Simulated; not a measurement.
# Cu2F4, r2SCAN: a self-consistent calculation at fixed positions

Program: an electronic-structure code (development build), plane waves with its own PAW datasets. The cell matches entry 9009094 of the Crystallography Open Database, at 0.990 times its volume per atom.

## Input

Lengths are in Å, energies in eV and positions fractional. Keys for the starting density, mixing and convergence are left out.

```yaml
crystal:
  lattice:
    - [4.57518862, 0.0, 0.0]
    - [0.0, 4.52534997, 0.0]
    - [-0.38437565, 0.0, 3.28688927]
  atoms:
    - { symbol: Cu, position: [0.0, 0.0, 0.0] }
    - { symbol: Cu, position: [0.5, 0.5, 0.5] }
    - { symbol: F, position: [0.3, 0.3, 0.044] }
    - { symbol: F, position: [0.2, 0.8, 0.456] }
    - { symbol: F, position: [0.7, 0.7, 0.956] }
    - { symbol: F, position: [0.8, 0.2, 0.544] }
kpoints:
  mp_grid: { grid: [4, 4, 6], shift: [0.0, 0.5, 0.0] }
magnetization:
  spin_polarized: true
scf:
  occupations: { method: gaussian, width: 0.0108 }
hamiltonian:
  pseudopotentials: { kind: paw }
  xc: r2scan
basis:
  ecutwfc: 500
```

## Result

- Free energy: -16500.8734 eV per cell, -2750.1456 eV per atom (its zero depends on the PAW datasets)
- Energy extrapolated to zero smearing: -16500.8734 eV per cell
- Valence electrons: 66
- k-points at the start of the run: 48 (the crystal's symmetry wasn't imposed)
- Spin: collinear
- Total spin moment of the cell: about 0.0 μB

Electrons near each atom are the smooth valence density's integral over a sphere (radii in Å: Cu 1.40, F 0.96). The spheres may overlap, only waves up to 11 Å⁻¹ are summed, and the values aren't ionic charges. The spin moments are the program's own, from other spheres that don't overlap.

| Atom | Electrons | Spin moment, μB |
|---|---|---|
| Cu 1 | 18.88 | -0.74 |
| Cu 2 | 18.88 | 0.74 |
| F 3 | 6.76 | 0.00 |
| F 4 | 6.76 | 0.00 |
| F 5 | 6.76 | 0.00 |
| F 6 | 6.76 | 0.00 |

Long-wave Fourier components of the smooth valence density, as its integral over the cell times exp(-iG·r), in electrons:

| h k l | d, Å | Re | Im |
|---|---|---|---|
| 1 1 0 | 3.207 | 31.6 | 0.00 |
| 1 -1 0 | 3.207 | 31.6 | 0.00 |
| 1 0 -1 | 2.824 | 27.2 | 0.00 |
| 0 1 1 | 2.659 | 21.1 | 0.00 |
| 0 1 -1 | 2.659 | 21.1 | 0.00 |
| 1 0 1 | 2.527 | 15.6 | 0.00 |
| 1 1 -1 | 2.396 | -17.9 | 0.00 |
| 1 -1 -1 | 2.396 | 17.9 | 0.00 |
| 2 0 0 | 2.272 | 10.3 | 0.00 |
| 0 2 0 | 2.263 | 10.3 | 0.00 |
| 1 1 1 | 2.207 | -14.0 | 0.00 |
| 1 -1 1 | 2.207 | 14.0 | 0.00 |
| 2 1 0 | 2.030 | 9.17 | 0.00 |
| 2 -1 0 | 2.030 | -9.17 | 0.00 |

This state isn't known to be the ground state.
